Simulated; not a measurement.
# Ho4Ni4Ga3, PBE: a self-consistent calculation at fixed positions

Program: an electronic-structure code (development build), plane waves with its own PAW datasets. The cell is a crystal's, with a point defect. It was generated, and needn't be a real material.

## Input

Lengths are in Å, energies in eV and positions fractional. Keys for the starting density, mixing and convergence are left out.

```yaml
crystal:
  lattice:
    - [6.767514, -0.002339, 0.018731]
    - [-0.001468, 4.278728, 0.007508]
    - [0.020125, 0.012853, 7.285747]
  atoms:
    - { symbol: Ho, position: [0.014953, 0.210663, 0.203006] }
    - { symbol: Ho, position: [0.484854, 0.725144, 0.712878] }
    - { symbol: Ho, position: [0.539124, 0.258039, 0.316592] }
    - { symbol: Ho, position: [0.973498, 0.726495, 0.795638] }
    - { symbol: Ni, position: [0.785277, 0.247943, 0.599461] }
    - { symbol: Ni, position: [0.701991, 0.740836, 0.079968] }
    - { symbol: Ni, position: [0.271527, 0.271424, 0.925573] }
    - { symbol: Ni, position: [0.209227, 0.756967, 0.412917] }
    - { symbol: Ga, position: [0.188635, 0.235655, 0.575425] }
    - { symbol: Ga, position: [0.309371, 0.735967, 0.075196] }
    - { symbol: Ga, position: [0.815505, 0.748412, 0.408808] }
kpoints:
  mp_grid: { grid: [3, 4, 3], shift: [0.5, 0.5, 0.0] }
magnetization:
  spin_polarized: false
scf:
  occupations: { method: fermi_dirac, width: 0.0207 }
  lower_state_search: "off"
hamiltonian:
  pseudopotentials: { kind: paw }
  xc: pbe
basis:
  ecutwfc: 420
```

## Result

- Free energy: -79978.4379 eV per cell, -7270.7671 eV per atom (its zero depends on the PAW datasets)
- Energy extrapolated to zero smearing: -79978.2911 eV per cell
- Valence electrons: 195
- k-points at the start of the run: 18
- Spin: not polarised

Electrons near each atom are the smooth valence density's integral over a sphere (radii in Å: Ho 1.40, Ni 1.38, Ga 1.40). The spheres may overlap, only waves up to 11 Å⁻¹ are summed, and the values aren't ionic charges.

| Atom | Electrons |
|---|---|
| Ho 1 | 19.07 |
| Ho 2 | 19.00 |
| Ho 3 | 19.04 |
| Ho 4 | 19.02 |
| Ni 5 | 17.60 |
| Ni 6 | 17.50 |
| Ni 7 | 17.69 |
| Ni 8 | 17.72 |
| Ga 9 | 12.23 |
| Ga 10 | 12.31 |
| Ga 11 | 12.27 |

Long-wave Fourier components of the smooth valence density, as its integral over the cell times exp(-iG·r), in electrons:

| h k l | d, Å | Re | Im |
|---|---|---|---|
| 0 0 1 | 7.286 | -9.58 | -4.78 |
| 1 0 0 | 6.767 | 5.92 | -7.56 |
| 1 0 1 | 4.972 | 1.11 | -8.81 |
| 1 0 -1 | 4.945 | -6.86 | -10.9 |
| 0 1 0 | 4.279 | -3.99 | 10.9 |
| 0 1 1 | 3.695 | -16.3 | 4.02 |
| 0 1 -1 | 3.684 | 9.30 | 18.5 |
| 0 0 2 | 3.643 | -5.30 | -4.30 |
| 1 -1 0 | 3.618 | 13.7 | 5.25 |
| 1 1 0 | 3.615 | -1.76 | -5.39 |
| 2 0 0 | 3.384 | -16.5 | -0.48 |
| 1 1 1 | 3.246 | -25.6 | -14.1 |
| 1 -1 -1 | 3.240 | 30.8 | 9.69 |
| 1 -1 1 | 3.240 | 22.8 | 11.8 |

This state isn't known to be the ground state.
